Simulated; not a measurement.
# Hf2Au, BLYP: a self-consistent calculation at fixed positions

Program: an electronic-structure code (development build), plane waves with its own PAW datasets. The cell is strained, with displaced atoms. It was generated, and needn't be a real material.

## Input

Lengths are in Å, energies in eV and positions fractional. Keys for the starting density, mixing and convergence are left out.

```yaml
crystal:
  lattice:
    - [0.004836, 3.216679, -0.000311]
    - [3.327593, 0.004836, -0.00707]
    - [1.678912, 1.611316, -5.741531]
  atoms:
    - { symbol: Hf, position: [0.351646, 0.354399, 0.338224] }
    - { symbol: Hf, position: [0.663165, 0.655687, 0.655961] }
    - { symbol: Au, position: [0.997718, 0.02583, 0.022372] }
kpoints:
  mp_grid: { grid: [6, 6, 3], shift: [0.5, 0.5, 0.0] }
magnetization:
  spin_polarized: false
scf:
  occupations: { method: fermi_dirac }
  lower_state_search: "off"
hamiltonian:
  pseudopotentials: { kind: paw }
  xc: blyp
basis:
  ecutwfc: 420
```

## Result

- Free energy: -44667.0820 eV per cell, -14889.0273 eV per atom (its zero depends on the PAW datasets)
- Energy extrapolated to zero smearing: -44667.0622 eV per cell
- Valence electrons: 71
- k-points at the start of the run: 54
- Spin: not polarised

Electrons near each atom are the smooth valence density's integral over a sphere (radii in Å: Hf 1.40, Au 1.40). The spheres may overlap, only waves up to 11 Å⁻¹ are summed, and the values aren't ionic charges.

| Atom | Electrons |
|---|---|
| Hf 1 | 24.11 |
| Hf 2 | 24.05 |
| Au 3 | 17.96 |

Long-wave Fourier components of the smooth valence density, as its integral over the cell times exp(-iG·r), in electrons:

| h k l | d, Å | Re | Im |
|---|---|---|---|
| 0 0 1 | 5.738 | -8.56 | -2.77 |
| 0 1 1 | 3.200 | -1.35 | -3.52 |
| 0 1 0 | 3.192 | -8.91 | -1.36 |
| 1 0 1 | 3.097 | -1.99 | -1.11 |
| 1 0 0 | 3.097 | -7.69 | 1.08 |
| 0 0 2 | 2.869 | -2.94 | -3.65 |
| 0 1 2 | 2.516 | 38.6 | -4.04 |
| 0 1 -1 | 2.505 | 40.0 | -1.73 |
| 1 0 2 | 2.462 | 38.6 | -2.80 |
| 1 0 -1 | 2.462 | 39.2 | -0.47 |
| 1 1 1 | 2.316 | 35.9 | -4.15 |
| 1 -1 0 | 2.309 | 36.8 | 1.12 |
| 1 1 2 | 2.150 | -11.4 | -2.50 |
| 1 1 0 | 2.145 | -1.25 | -0.45 |

This state isn't known to be the ground state.
